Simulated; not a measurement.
# Ba2PdO3, a composed functional: a self-consistent calculation at fixed positions

Program: an electronic-structure code (development build), plane waves with its own PAW datasets. The cell is strained, with displaced atoms. It was generated, and needn't be a real material.

## Input

Lengths are in Å, energies in eV and positions fractional. Keys for the starting density, mixing and convergence are left out.

```yaml
crystal:
  lattice:
    - [0.204179, 0.129967, 3.968107]
    - [-0.064657, -3.982154, -0.138226]
    - [6.926788, 2.031755, -1.560068]
  atoms:
    - { symbol: Ba, position: [0.415312, 0.356972, 0.712355] }
    - { symbol: Ba, position: [0.66867, 0.722703, 0.305705] }
    - { symbol: Pd, position: [0.037741, 0.934139, 0.989426] }
    - { symbol: O, position: [0.966724, 0.513307, 0.999474] }
    - { symbol: O, position: [0.128543, 0.067061, 0.258246] }
    - { symbol: O, position: [0.891703, 0.785948, 0.701995] }
kpoints:
  mp_grid: { grid: [3, 3, 2], shift: [0, 0, 0] }
magnetization:
  spin_polarized: false
scf:
  occupations: { method: fermi_dirac, width: 0.0715 }
hamiltonian:
  pseudopotentials: { kind: paw }
  xc: { exchange: pbe, correlation: pbe, exx: { coeff: 0.14 } }
basis:
  ecutwfc: 420
```

## Result

The hybrid ran on the mesh above. Its free energy and density were then corrected to a 5×5×3 mesh, by adding the change that a PBE run showed between the two meshes.

- Free energy: -20581.4538 eV per cell, -3430.2423 eV per atom (its zero depends on the PAW datasets)
- Valence electrons: 56
- k-points at the start of the run: 10
- Spin: not polarised

Electrons near each atom are the smooth valence density's integral over a sphere (radii in Å: Ba 1.40, Pd 1.40, O 0.95). The spheres may overlap, only waves up to 11 Å⁻¹ are summed, and the values aren't ionic charges.

| Atom | Electrons |
|---|---|
| Ba 1 | 7.42 |
| Ba 2 | 7.46 |
| Pd 3 | 18.32 |
| O 4 | 5.84 |
| O 5 | 5.73 |
| O 6 | 5.65 |

Long-wave Fourier components of the smooth valence density, as its integral over the cell times exp(-iG·r), in electrons:

| h k l | d, Å | Re | Im |
|---|---|---|---|
| 0 0 1 | 6.967 | 15.6 | 1.12 |
| 1 0 0 | 3.901 | 19.1 | -0.76 |
| 0 1 -1 | 3.849 | 6.58 | 8.68 |
| 0 1 0 | 3.796 | 9.18 | 9.79 |
| 1 0 -1 | 3.701 | 18.4 | -3.04 |
| 0 0 2 | 3.484 | 1.18 | 0.27 |
| 1 0 1 | 3.168 | 15.1 | -3.61 |
| 0 1 -2 | 3.060 | 4.93 | 1.16 |
| 0 1 1 | 2.981 | 5.60 | -0.76 |
| 1 -1 0 | 2.896 | 18.3 | -12.6 |
| 1 0 -2 | 2.869 | 12.9 | -1.48 |
| 1 -1 1 | 2.767 | 4.83 | -7.08 |
| 1 1 -1 | 2.713 | 19.5 | 0.41 |
| 1 -1 -1 | 2.591 | -1.46 | -6.39 |

This state isn't known to be the ground state.
